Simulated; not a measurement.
# Ta2Na2H6, PBE: a self-consistent calculation at fixed positions

Program: an electronic-structure code (development build), plane waves with its own PAW datasets. The cell is a known structure type with other elements put in, at an estimated volume. It was generated, and needn't be a real material.

## Input

Lengths are in Å, energies in eV and positions fractional. Keys for the starting density, mixing and convergence are left out.

```yaml
crystal:
  lattice:
    - [5.535723, 0.0, 0.0]
    - [0.0, 5.535723, 0.0]
    - [0.0, 0.0, 3.923169]
  atoms:
    - { symbol: Ta, position: [0.0, 0.0, 0.0] }
    - { symbol: Ta, position: [0.5, 0.5, 0.0] }
    - { symbol: Na, position: [0.0, 0.5, 0.5] }
    - { symbol: Na, position: [0.5, 0.0, 0.5] }
    - { symbol: H, position: [0.0, 0.0, 0.5] }
    - { symbol: H, position: [0.5, 0.5, 0.5] }
    - { symbol: H, position: [0.2741, 0.7741, 0.0] }
    - { symbol: H, position: [0.2259, 0.2741, 0.0] }
    - { symbol: H, position: [0.7259, 0.2259, 0.0] }
    - { symbol: H, position: [0.7741, 0.7259, 0.0] }
kpoints:
  mp_grid: { grid: [3, 3, 5], shift: [0.0, 0.0, 0.5] }
magnetization:
  spin_polarized: false
scf:
  occupations: { method: methfessel_paxton, width: 0.0117 }
  lower_state_search: "off"
hamiltonian:
  pseudopotentials: { kind: paw }
  xc: pbe
basis:
  ecutwfc: 420
```

## Result

- Free energy: -22930.1932 eV per cell, -2293.0193 eV per atom (its zero depends on the PAW datasets)
- Energy extrapolated to zero smearing: -22930.1932 eV per cell
- Valence electrons: 50
- k-points at the start of the run: 9
- Spin: not polarised

Electrons near each atom are the smooth valence density's integral over a sphere (radii in Å: Ta 1.40, Na 1.40, H 0.66). The spheres may overlap, only waves up to 11 Å⁻¹ are summed, and the values aren't ionic charges.

| Atom | Electrons |
|---|---|
| Ta 1 | 11.00 |
| Ta 2 | 11.00 |
| Na 3 | 8.30 |
| Na 4 | 8.30 |
| H 5 | 0.69 |
| H 6 | 0.69 |
| H 7 | 0.69 |
| H 8 | 0.69 |
| H 9 | 0.69 |
| H 10 | 0.69 |

Long-wave Fourier components of the smooth valence density, as its integral over the cell times exp(-iG·r), in electrons:

| h k l | d, Å | Re | Im |
|---|---|---|---|
| 0 0 1 | 3.923 | 3.73 | 0.00 |
| 1 1 0 | 3.914 | 3.65 | 0.00 |
| 1 -1 0 | 3.914 | 3.65 | 0.00 |
| 1 1 1 | 2.771 | 23.1 | 0.00 |
| 1 1 -1 | 2.771 | 23.1 | 0.00 |
| 1 -1 1 | 2.771 | 23.1 | 0.00 |
| 1 -1 -1 | 2.771 | 23.1 | 0.00 |
| 0 2 0 | 2.768 | 23.3 | 0.00 |
| 2 0 0 | 2.768 | 23.3 | 0.00 |
| 1 2 0 | 2.476 | 0.69 | 0.00 |
| 1 -2 0 | 2.476 | -0.69 | 0.00 |
| 2 1 0 | 2.476 | -0.69 | 0.00 |
| 2 -1 0 | 2.476 | 0.69 | 0.00 |
| 0 2 1 | 2.262 | -5.93 | 0.00 |

This state isn't known to be the ground state.
